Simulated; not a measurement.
# S2Cu2, PBE: a self-consistent calculation at fixed positions

Program: an electronic-structure code (development build), plane waves with its own PAW datasets. The cell is a known structure type with other elements put in, at an estimated volume. It was generated, and needn't be a real material.

## Input

Lengths are in Å, energies in eV and positions fractional. Keys for the starting density, mixing and convergence are left out.

```yaml
crystal:
  lattice:
    - [1.77718316, 3.0781681, 0.0]
    - [-1.77718316, 3.0781681, 0.0]
    - [0.0, 0.0, 5.77704429]
  atoms:
    - { symbol: S, position: [0.3333, 0.3334, 0.25] }
    - { symbol: S, position: [0.6666, 0.6667, 0.75] }
    - { symbol: Cu, position: [0.0, 0.0, 0.0], spin: 1, spin_axis: [1.0, 0.0, 0.0] }
    - { symbol: Cu, position: [0.0, 0.0, 0.5], spin: 1, spin_axis: [1.0, 0.0, 0.0] }
kpoints:
  mp_grid: { grid: [6, 6, 3], shift: [0.0, 0.0, 0.0] }
magnetization:
  noncollinear: true
  spin_orbit: false
  spin_spiral: { q: [0.25, 0.0, 0.0] }
scf:
  occupations: { method: fermi_dirac, width: 0.0478 }
hamiltonian:
  pseudopotentials: { kind: paw }
  xc: pbe
basis:
  ecutwfc: 420
```

## Result

- Free energy: -15054.5336 eV per cell, -3763.6334 eV per atom (its zero depends on the PAW datasets)
- Energy extrapolated to zero smearing: -15054.5226 eV per cell
- Valence electrons: 50
- k-points at the start of the run: 40
- Spin: spinor wavefunctions, with every site's spin moment under 0.01 μB

Electrons near each atom are the smooth valence density's integral over a sphere (radii in Å: S 1.32, Cu 1.40). The spheres may overlap, only waves up to 11 Å⁻¹ are summed, and the values aren't ionic charges.

| Atom | Electrons |
|---|---|
| S 1 | 5.30 |
| S 2 | 5.30 |
| Cu 3 | 18.32 |
| Cu 4 | 18.32 |

Long-wave Fourier components of the smooth valence density, as its integral over the cell times exp(-iG·r), in electrons:

| h k l | d, Å | Re | Im |
|---|---|---|---|
| 0 1 0 | 3.078 | 26.6 | 0.00 |
| 1 0 0 | 3.078 | 26.6 | 0.00 |
| 1 1 0 | 3.078 | 26.6 | 0.00 |
| 0 0 2 | 2.889 | 23.7 | 0.00 |
| 0 1 1 | 2.717 | -3.69 | 0.00 |
| 0 1 -1 | 2.717 | 3.69 | 0.00 |
| 1 0 1 | 2.717 | -3.70 | 0.00 |
| 1 0 -1 | 2.717 | 3.70 | 0.00 |
| 1 1 1 | 2.717 | 3.70 | 0.00 |
| 1 1 -1 | 2.717 | -3.70 | 0.00 |
| 0 1 2 | 2.106 | 24.6 | 0.00 |
| 0 1 -2 | 2.106 | 24.6 | 0.00 |
| 1 0 2 | 2.106 | 24.6 | 0.00 |
| 1 0 -2 | 2.106 | 24.6 | 0.00 |

This state isn't known to be the ground state.
